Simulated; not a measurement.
# Ge4S4, revPBE with spin-orbit coupling: a self-consistent calculation at fixed positions

Program: an electronic-structure code (development build), plane waves with its own PAW datasets. The cell matches entry 9008784 of the Crystallography Open Database, at 1.042 times its volume per atom.

## Input

Lengths are in Å, energies in eV and positions fractional. Keys for the starting density, mixing and convergence are left out.

```yaml
crystal:
  lattice:
    - [4.358903, 0.0, 0.0]
    - [0.0, 10.583012, 0.0]
    - [0.0, 0.0, 3.699999]
  atoms:
    - { symbol: Ge, position: [0.106, 0.121, 0.25] }
    - { symbol: Ge, position: [0.894, 0.879, 0.75] }
    - { symbol: Ge, position: [0.606, 0.379, 0.75] }
    - { symbol: Ge, position: [0.394, 0.621, 0.25] }
    - { symbol: S, position: [0.503, 0.852, 0.25] }
    - { symbol: S, position: [0.497, 0.148, 0.75] }
    - { symbol: S, position: [0.003, 0.648, 0.75] }
    - { symbol: S, position: [0.997, 0.352, 0.25] }
kpoints:
  mp_grid: { grid: [4, 2, 5], shift: [0.0, 0.5, 0.0] }
magnetization:
  noncollinear: true
  spin_orbit: true
scf:
  occupations: { method: fermi_dirac }
hamiltonian:
  pseudopotentials: { kind: paw_fr }
  xc: revpbe
basis:
  ecutwfc: 420
```

## Result

- Free energy: -20816.7817 eV per cell, -2602.0977 eV per atom (its zero depends on the PAW datasets)
- Energy extrapolated to zero smearing: -20816.7814 eV per cell
- Valence electrons: 80
- k-points at the start of the run: 9
- Spin: spinor wavefunctions, with every site's spin moment under 0.01 μB

Electrons near each atom are the smooth valence density's integral over a sphere (radii in Å: Ge 1.40, S 1.32). The spheres may overlap, only waves up to 11 Å⁻¹ are summed, and the values aren't ionic charges.

| Atom | Electrons |
|---|---|
| Ge 1 | 12.60 |
| Ge 2 | 12.60 |
| Ge 3 | 12.60 |
| Ge 4 | 12.60 |
| S 5 | 5.29 |
| S 6 | 5.29 |
| S 7 | 5.29 |
| S 8 | 5.29 |

Long-wave Fourier components of the smooth valence density, as its integral over the cell times exp(-iG·r), in electrons:

| h k l | d, Å | Re | Im |
|---|---|---|---|
| 0 2 0 | 5.292 | -2.73 | 0.00 |
| 1 1 0 | 4.030 | 16.0 | 0.00 |
| 1 -1 0 | 4.030 | 16.0 | 0.00 |
| 1 2 0 | 3.364 | -25.2 | 0.00 |
| 1 -2 0 | 3.364 | 25.2 | 0.00 |
| 0 2 1 | 3.032 | -28.3 | 0.00 |
| 0 2 -1 | 3.032 | 28.3 | 0.00 |
| 1 0 1 | 2.821 | -22.5 | 0.00 |
| 1 0 -1 | 2.821 | 22.5 | 0.00 |
| 1 3 0 | 2.742 | -10.2 | 0.00 |
| 1 -3 0 | 2.742 | -10.2 | 0.00 |
| 1 1 1 | 2.726 | -26.7 | 0.00 |
| 1 1 -1 | 2.726 | 26.7 | 0.00 |
| 1 -1 1 | 2.726 | 26.7 | 0.00 |

This state isn't known to be the ground state.
